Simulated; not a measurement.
# O2Cl2Ti2, RPBE: a self-consistent calculation at fixed positions

Program: an electronic-structure code (development build), plane waves with its own PAW datasets. The cell is strained, with displaced atoms. It was generated, and needn't be a real material.

## Input

Lengths are in Å, energies in eV and positions fractional. Keys for the starting density, mixing and convergence are left out.

```yaml
crystal:
  lattice:
    - [3.864831, 0.07258, -0.032522]
    - [0.064432, 3.402436, 0.021739]
    - [-0.069108, 0.052034, 8.07062]
  atoms:
    - { symbol: O, position: [0.79075, 0.807346, 0.937741] }
    - { symbol: O, position: [0.2831, 0.175767, 0.048857] }
    - { symbol: Cl, position: [0.22363, 0.224464, 0.668823] }
    - { symbol: Cl, position: [0.722254, 0.762641, 0.325639] }
    - { symbol: Ti, position: [0.223232, 0.768578, 0.894283] }
    - { symbol: Ti, position: [0.772228, 0.247684, 0.128417] }
kpoints:
  mp_grid: { grid: [5, 5, 3], shift: [0.5, 0.5, 0.0] }
magnetization:
  spin_polarized: false
scf:
  occupations: { method: fermi_dirac }
  lower_state_search: "off"
hamiltonian:
  pseudopotentials: { kind: paw }
  xc: rpbe
basis:
  ecutwfc: 420
```

## Result

- Free energy: -8320.6937 eV per cell, -1386.7823 eV per atom (its zero depends on the PAW datasets)
- Energy extrapolated to zero smearing: -8320.6198 eV per cell
- Valence electrons: 50
- k-points at the start of the run: 38
- Spin: not polarised

Electrons near each atom are the smooth valence density's integral over a sphere (radii in Å: O 0.95, Cl 1.28, Ti 1.40). The spheres may overlap, only waves up to 11 Å⁻¹ are summed, and the values aren't ionic charges.

| Atom | Electrons |
|---|---|
| O 1 | 5.80 |
| O 2 | 5.77 |
| Cl 3 | 6.26 |
| Cl 4 | 6.32 |
| Ti 5 | 11.86 |
| Ti 6 | 11.18 |

Long-wave Fourier components of the smooth valence density, as its integral over the cell times exp(-iG·r), in electrons:

| h k l | d, Å | Re | Im |
|---|---|---|---|
| 0 0 1 | 8.069 | 21.0 | -0.78 |
| 0 0 2 | 4.035 | 4.25 | 0.13 |
| 1 0 0 | 3.862 | 2.83 | 0.03 |
| 1 0 -1 | 3.508 | -12.8 | -2.87 |
| 1 0 1 | 3.461 | 16.6 | 1.32 |
| 0 1 0 | 3.400 | 5.98 | 0.16 |
| 0 1 1 | 3.149 | -2.38 | 1.56 |
| 0 1 -1 | 3.119 | 10.1 | 0.11 |
| 1 0 -2 | 2.814 | -2.58 | -3.26 |
| 1 0 2 | 2.766 | 3.28 | -1.98 |
| 0 0 3 | 2.690 | 2.33 | 2.49 |
| 0 1 2 | 2.617 | -19.8 | 1.78 |
| 1 1 0 | 2.602 | 0.23 | -0.29 |
| 0 1 -2 | 2.583 | 24.0 | 0.97 |

This state isn't known to be the ground state.
